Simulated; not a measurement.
# Si, PBE: a self-consistent calculation at fixed positions

Program: an electronic-structure code (development build), plane waves with its own PAW datasets. The system is an isolated atom, molecule or cluster in a periodic box.

## Input

Lengths are in Å, energies in eV and positions fractional. Keys for the starting density, mixing and convergence are left out.

```yaml
crystal:
  lattice:
    - [8.802003, 0.0, 0.0]
    - [0.0, 8.422136, 0.0]
    - [0.0, 0.0, 8.028436]
  atoms:
    - { symbol: Si, position: [0.85595, 0.303766, 0.629546] }
kpoints:
  mp_grid: { grid: [1, 1, 1], shift: [0.0, 0.0, 0.0] }
magnetization:
  spin_polarized: false
scf:
  occupations: { method: fermi_dirac }
  lower_state_search: "off"
hamiltonian:
  pseudopotentials: { kind: paw }
  xc: pbe
basis:
  ecutwfc: 420
```

## Result

- Free energy: -630.7595 eV per cell, -630.7595 eV per atom (its zero depends on the PAW datasets)
- Energy extrapolated to zero smearing: -630.5686 eV per cell
- Valence electrons: 4
- k-points at the start of the run: 1
- Spin: not polarised

Electrons near each atom are the smooth valence density's integral over a sphere (radii in Å: Si 1.40). The spheres may overlap, only waves up to 11 Å⁻¹ are summed, and the values aren't ionic charges.

| Atom | Electrons |
|---|---|
| Si 1 | 2.54 |

Long-wave Fourier components of the smooth valence density, as its integral over the cell times exp(-iG·r), in electrons:

| h k l | d, Å | Re | Im |
|---|---|---|---|
| 1 0 0 | 8.802 | 2.08 | 2.64 |
| 0 1 0 | 8.422 | -1.10 | -3.13 |
| 0 0 1 | 8.028 | -2.24 | 2.37 |
| 1 1 0 | 6.085 | 1.50 | -2.36 |
| 1 -1 0 | 6.085 | -2.65 | 0.90 |
| 1 0 1 | 5.932 | -2.74 | -0.25 |
| 1 0 -1 | 5.932 | 0.41 | -2.72 |
| 0 1 1 | 5.811 | 2.48 | 1.10 |
| 0 1 -1 | 5.811 | -1.24 | 2.41 |
| 1 1 1 | 4.850 | 0.56 | 2.23 |
| 1 1 -1 | 4.850 | -2.26 | 0.43 |
| 1 -1 1 | 4.850 | 0.96 | -2.09 |
| 1 -1 -1 | 4.850 | 2.03 | 1.08 |
| 2 0 0 | 4.401 | -0.48 | 1.98 |

This state isn't known to be the ground state.
